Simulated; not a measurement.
# AlS8Mo4, a composed functional: a self-consistent calculation at fixed positions

Program: an electronic-structure code (development build), plane waves with its own PAW datasets. The cell is strained, with displaced atoms. It was generated, and needn't be a real material.

## Input

Lengths are in Å, energies in eV and positions fractional. Keys for the starting density, mixing and convergence are left out.

```yaml
crystal:
  lattice:
    - [-0.084141, 4.818344, 4.938027]
    - [4.833615, 0.046856, 4.80703]
    - [4.878046, 4.731777, 0.002426]
  atoms:
    - { symbol: Al, position: [0.010843, 0.987232, 0.989528] }
    - { symbol: S, position: [0.61982, 0.64044, 0.642567] }
    - { symbol: S, position: [0.115302, 0.622241, 0.618903] }
    - { symbol: S, position: [0.621935, 0.618838, 0.112258] }
    - { symbol: S, position: [0.643385, 0.081035, 0.643496] }
    - { symbol: S, position: [0.115916, 0.14374, 0.128577] }
    - { symbol: S, position: [0.598914, 0.126052, 0.130499] }
    - { symbol: S, position: [0.131637, 0.106193, 0.61032] }
    - { symbol: S, position: [0.140158, 0.600944, 0.144268] }
    - { symbol: Mo, position: [0.399776, 0.393598, 0.386014] }
    - { symbol: Mo, position: [0.807157, 0.424407, 0.370843] }
    - { symbol: Mo, position: [0.387734, 0.40322, 0.811752] }
    - { symbol: Mo, position: [0.385995, 0.827067, 0.401914] }
kpoints:
  mp_grid: { grid: [3, 3, 3], shift: [0.5, 0.0, 0.5] }
magnetization:
  spin_polarized: false
scf:
  occupations: { method: fermi_dirac, width: 0.0515 }
  lower_state_search: "off"
hamiltonian:
  pseudopotentials: { kind: paw }
  xc: { exchange: r2scan, correlation: pbe }
basis:
  ecutwfc: 500
```

## Result

- Free energy: -27667.2806 eV per cell, -2128.2524 eV per atom (its zero depends on the PAW datasets)
- Energy extrapolated to zero smearing: -27667.2534 eV per cell
- Valence electrons: 107
- k-points at the start of the run: 14
- Spin: not polarised

Electrons near each atom are the smooth valence density's integral over a sphere (radii in Å: Al 1.40, S 1.32, Mo 1.40). The spheres may overlap, only waves up to 11 Å⁻¹ are summed, and the values aren't ionic charges.

| Atom | Electrons |
|---|---|
| Al 1 | 2.73 |
| S 2 | 5.65 |
| S 3 | 5.75 |
| S 4 | 5.89 |
| S 5 | 5.42 |
| S 6 | 5.54 |
| S 7 | 5.56 |
| S 8 | 5.64 |
| S 9 | 5.67 |
| Mo 10 | 13.00 |
| Mo 11 | 12.89 |
| Mo 12 | 12.88 |
| Mo 13 | 12.97 |

Long-wave Fourier components of the smooth valence density, as its integral over the cell times exp(-iG·r), in electrons:

| h k l | d, Å | Re | Im |
|---|---|---|---|
| 1 0 0 | 5.703 | -21.5 | -11.6 |
| 1 1 1 | 5.575 | -19.9 | 10.5 |
| 0 0 1 | 5.567 | -19.9 | -11.7 |
| 0 1 0 | 5.502 | -21.1 | -7.89 |
| 0 1 1 | 4.896 | 6.77 | -0.14 |
| 1 1 0 | 4.869 | 9.15 | -0.49 |
| 1 0 1 | 4.750 | 10.8 | 1.22 |
| 1 0 -1 | 3.498 | 2.42 | 1.32 |
| 2 1 1 | 3.448 | 3.29 | -0.87 |
| 1 -1 0 | 3.423 | 3.81 | -0.61 |
| 1 2 1 | 3.408 | 2.15 | 1.60 |
| 1 1 2 | 3.396 | 2.65 | -0.67 |
| 0 1 -1 | 3.354 | 2.85 | -4.69 |
| 1 -1 -1 | 2.978 | 10.6 | -9.06 |

This state isn't known to be the ground state.
